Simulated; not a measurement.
# SnH4, PBE0: a self-consistent calculation at fixed positions

Program: an electronic-structure code (development build), plane waves with its own PAW datasets. The system is an isolated atom, molecule or cluster in a periodic box.

## Input

Lengths are in Å, energies in eV and positions fractional. Keys for the starting density, mixing and convergence are left out.

```yaml
crystal:
  lattice:
    - [9.831119, 0.0, 0.0]
    - [0.0, 10.25954, 0.0]
    - [0.0, 0.0, 10.133253]
  atoms:
    - { symbol: Sn, position: [0.5003257, 0.47460661, 0.51416605], spin: 1.0 }
    - { symbol: H, position: [0.432035351, 0.39382346, 0.372939535], spin: 0.0 }
    - { symbol: H, position: [0.561054254, 0.62104078, 0.467972038], spin: 0.0 }
    - { symbol: H, position: [0.627067147, 0.37895922, 0.575494888], spin: 0.0 }
    - { symbol: H, position: [0.372932853, 0.49139078, 0.627060465], spin: 0.0 }
kpoints:
  mp_grid: { grid: [1, 1, 1], shift: [0, 0, 0] }
magnetization:
  spin_polarized: true
scf:
  occupations: { method: gaussian, width: 0.0273 }
hamiltonian:
  pseudopotentials: { kind: paw }
  xc: pbe0
basis:
  ecutwfc: 420
total_charge: -1
```

## Result

- Free energy: -6091.1723 eV per cell, -1218.2345 eV per atom (its zero depends on the PAW datasets)
- Valence electrons: 19
- k-points at the start of the run: 1
- Spin: collinear, with every site's spin moment under 0.01 μB

Electrons near each atom are the smooth valence density's integral over a sphere (radii in Å: Sn 1.40, H 0.66). The spheres may overlap, only waves up to 11 Å⁻¹ are summed, and the values aren't ionic charges.

| Atom | Electrons |
|---|---|
| Sn 1 | 12.59 |
| H 2 | 0.63 |
| H 3 | 0.67 |
| H 4 | 0.66 |
| H 5 | 0.66 |

Long-wave Fourier components of the smooth valence density, as its integral over the cell times exp(-iG·r), in electrons:

| h k l | d, Å | Re | Im |
|---|---|---|---|
| 0 1 0 | 10.259 | -16.1 | -2.76 |
| 0 0 1 | 10.133 | -16.2 | 1.41 |
| 1 0 0 | 9.831 | -16.2 | -0.02 |
| 0 1 1 | 7.210 | 14.9 | 0.94 |
| 0 1 -1 | 7.210 | 14.4 | 3.77 |
| 1 1 0 | 7.098 | 14.6 | 2.64 |
| 1 -1 0 | 7.098 | 14.7 | -2.15 |
| 1 0 1 | 7.056 | 14.8 | -1.29 |
| 1 0 -1 | 7.056 | 14.8 | 0.80 |
| 1 1 1 | 5.814 | -13.6 | -0.51 |
| 1 1 -1 | 5.814 | -13.2 | -3.56 |
| 1 -1 1 | 5.814 | -13.4 | 2.73 |
| 1 -1 -1 | 5.814 | -13.5 | 1.42 |
| 0 2 0 | 5.130 | 11.8 | 4.54 |

This state isn't known to be the ground state.
